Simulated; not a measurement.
# SrCsBr3, a composed functional: a self-consistent calculation at fixed positions

Program: an electronic-structure code (development build), plane waves with its own PAW datasets. The cell is a known structure type with other elements put in, at an estimated volume. It was generated, and needn't be a real material.

## Input

Lengths are in Å, energies in eV and positions fractional. Keys for the starting density, mixing and convergence are left out.

```yaml
crystal:
  lattice:
    - [5.565475, 0.0, 0.0]
    - [0.0, 5.565475, 0.0]
    - [0.0, 0.0, 5.565475]
  atoms:
    - { symbol: Sr, position: [0.5, 0.5, 0.5] }
    - { symbol: Cs, position: [0.0, 0.0, 0.0] }
    - { symbol: Br, position: [0.0, 0.5, 0.5] }
    - { symbol: Br, position: [0.5, 0.0, 0.5] }
    - { symbol: Br, position: [0.5, 0.5, 0.0] }
kpoints:
  mp_grid: { grid: [2, 2, 2], shift: [0, 0, 0] }
magnetization:
  spin_polarized: false
scf:
  occupations: { method: gaussian, width: 0.0184 }
hamiltonian:
  pseudopotentials: { kind: paw }
  xc: { exchange: pbesol, correlation: pbesol, exx: { coeff: 0.295 } }
basis:
  ecutwfc: 420
```

## Result

The hybrid ran on the mesh above. Its free energy and density were then corrected to a 3×3×3 mesh, by adding the change that a PBEsol run showed between the two meshes.

- Free energy: -17404.2480 eV per cell, -3480.8496 eV per atom (its zero depends on the PAW datasets)
- Valence electrons: 40
- k-points at the start of the run: 4
- Spin: not polarised

Electrons near each atom are the smooth valence density's integral over a sphere (radii in Å: Sr 1.40, Cs 1.40, Br 1.40). The spheres may overlap, only waves up to 11 Å⁻¹ are summed, and the values aren't ionic charges.

| Atom | Electrons |
|---|---|
| Sr 1 | 8.21 |
| Cs 2 | 6.67 |
| Br 3 | 6.20 |
| Br 4 | 6.20 |
| Br 5 | 6.20 |

Long-wave Fourier components of the smooth valence density, as the integral over the cell of the density times exp(-iG·r), in electrons:

| h k l | d, Å | Re | Im |
|---|---|---|---|
| 0 0 1 | 5.566 | -6.85 | 0.00 |
| 0 1 0 | 5.566 | -6.85 | 0.00 |
| 1 0 0 | 5.566 | -6.85 | 0.00 |
| 0 1 1 | 3.935 | 6.32 | 0.00 |
| 0 1 -1 | 3.935 | 6.32 | 0.00 |
| 1 0 1 | 3.935 | 6.32 | 0.00 |
| 1 0 -1 | 3.935 | 6.32 | 0.00 |
| 1 1 0 | 3.935 | 6.32 | 0.00 |
| 1 -1 0 | 3.935 | 6.32 | 0.00 |
| 1 1 1 | 3.213 | 8.20 | 0.00 |
| 1 1 -1 | 3.213 | 8.20 | 0.00 |
| 1 -1 1 | 3.213 | 8.20 | 0.00 |
| 1 -1 -1 | 3.213 | 8.20 | 0.00 |
| 0 0 2 | 2.783 | 14.2 | 0.00 |

This state isn't known to be the ground state.
